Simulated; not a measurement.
# Cl2, PBE: a self-consistent calculation at fixed positions

Program: an electronic-structure code (development build), plane waves with its own PAW datasets. The system is an isolated atom, molecule or cluster in a periodic box.

## Input

Lengths are in Å, energies in eV and positions fractional. Keys for the starting density, mixing and convergence are left out.

```yaml
crystal:
  lattice:
    - [10.818412, 0.0, 0.0]
    - [0.0, 10.225131, 0.0]
    - [0.0, 0.0, 9.566889]
  atoms:
    - { symbol: Cl, position: [0.02969, 0.012343, 0.426177] }
    - { symbol: Cl, position: [0.234884, 0.089236, 0.511299] }
kpoints:
  mp_grid: { grid: [1, 1, 1], shift: [0.0, 0.0, 0.0] }
magnetization:
  spin_polarized: false
scf:
  occupations: { method: fermi_dirac }
  lower_state_search: "off"
hamiltonian:
  pseudopotentials: { kind: paw }
  xc: pbe
basis:
  ecutwfc: 420
```

## Result

- Free energy: -2157.7870 eV per cell, -1078.8935 eV per atom (its zero depends on the PAW datasets)
- Energy extrapolated to zero smearing: -2157.7711 eV per cell
- Valence electrons: 14
- k-points at the start of the run: 1
- Spin: not polarised

Electrons near each atom are the smooth valence density's integral over a sphere (radii in Å: Cl 1.28). The spheres may overlap, only waves up to 11 Å⁻¹ are summed, and the values aren't ionic charges.

| Atom | Electrons |
|---|---|
| Cl 1 | 5.87 |
| Cl 2 | 5.87 |

Long-wave Fourier components of the smooth valence density, as its integral over the cell times exp(-iG·r), in electrons:

| h k l | d, Å | Re | Im |
|---|---|---|---|
| 1 0 0 | 10.818 | 7.17 | -7.85 |
| 0 1 0 | 10.225 | 12.1 | -3.99 |
| 0 0 1 | 9.567 | -12.3 | -2.44 |
| 1 1 0 | 7.431 | 3.24 | -7.24 |
| 1 -1 0 | 7.431 | 9.91 | -5.57 |
| 1 0 1 | 7.167 | -6.13 | 4.52 |
| 1 0 -1 | 7.167 | -5.88 | 9.74 |
| 0 1 1 | 6.986 | -10.6 | 1.30 |
| 0 1 -1 | 6.986 | -10.5 | 5.97 |
| 1 1 1 | 5.869 | -2.77 | 3.91 |
| 1 1 -1 | 5.869 | -2.08 | 9.15 |
| 1 -1 1 | 5.869 | -8.59 | 2.81 |
| 1 -1 -1 | 5.869 | -8.59 | 7.36 |
| 2 0 0 | 5.409 | -0.29 | -3.20 |

This state isn't known to be the ground state.
